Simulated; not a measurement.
# LiGaF6, r2SCAN: a self-consistent calculation at fixed positions

Program: an electronic-structure code (development build), plane waves with its own PAW datasets. The cell is a known structure type with other elements put in, then strained and with its atoms displaced. It was generated, and needn't be a real material.

## Input

Lengths are in Å, energies in eV and positions fractional. Keys for the starting density, mixing and convergence are left out.

```yaml
crystal:
  lattice:
    - [4.983562, -0.052476, -0.071704]
    - [-2.537226, 4.311273, 0.013514]
    - [-0.034243, -2.879903, 4.46123]
  atoms:
    - { symbol: Li, position: [0.50843, 0.008988, 0.502909] }
    - { symbol: Ga, position: [0.015167, 0.007872, 0.012394] }
    - { symbol: F, position: [0.361393, 0.209469, 0.248022] }
    - { symbol: F, position: [0.036712, 0.431363, 0.237713] }
    - { symbol: F, position: [0.815558, 0.843741, 0.225758] }
    - { symbol: F, position: [0.624312, 0.776984, 0.75405] }
    - { symbol: F, position: [0.96465, 0.576103, 0.729238] }
    - { symbol: F, position: [0.199639, 0.176925, 0.760547] }
kpoints:
  mp_grid: { grid: [5, 5, 4], shift: [0.5, 0.0, 0.5] }
magnetization:
  spin_polarized: false
scf:
  occupations: { method: fermi_dirac }
  lower_state_search: "off"
hamiltonian:
  pseudopotentials: { kind: paw }
  xc: r2scan
basis:
  ecutwfc: 500
```

## Result

- Free energy: -8850.4152 eV per cell, -1106.3019 eV per atom (its zero depends on the PAW datasets)
- Energy extrapolated to zero smearing: -8850.2174 eV per cell
- Valence electrons: 58
- k-points at the start of the run: 50
- Spin: not polarised

Electrons near each atom are the smooth valence density's integral over a sphere (radii in Å: Li 1.40, Ga 1.40, F 0.96). The spheres may overlap, only waves up to 11 Å⁻¹ are summed, and the values aren't ionic charges.

| Atom | Electrons |
|---|---|
| Li 1 | 2.46 |
| Ga 2 | 15.30 |
| F 3 | 6.82 |
| F 4 | 6.64 |
| F 5 | 6.70 |
| F 6 | 6.65 |
| F 7 | 6.63 |
| F 8 | 6.59 |

Long-wave Fourier components of the smooth valence density, as its integral over the cell times exp(-iG·r), in electrons:

| h k l | d, Å | Re | Im |
|---|---|---|---|
| 0 0 1 | 4.445 | 9.56 | -0.81 |
| 1 -1 0 | 4.157 | 17.9 | -0.46 |
| 0 1 -1 | 4.092 | 16.0 | 1.32 |
| 1 0 0 | 4.029 | 16.0 | -1.49 |
| 1 0 -1 | 3.644 | 12.0 | 0.90 |
| 1 -1 1 | 3.609 | 12.7 | -0.08 |
| 0 1 0 | 3.587 | 9.34 | -0.64 |
| 1 -1 -1 | 2.671 | 11.9 | 0.96 |
| 0 1 -2 | 2.645 | 10.2 | -0.20 |
| 1 0 1 | 2.589 | 9.52 | -2.11 |
| 1 -2 1 | 2.501 | -1.80 | -2.91 |
| 2 -1 0 | 2.491 | -3.91 | -1.79 |
| 1 1 -1 | 2.455 | -0.90 | -0.28 |
| 1 0 -2 | 2.293 | -1.22 | 3.42 |

This state isn't known to be the ground state.
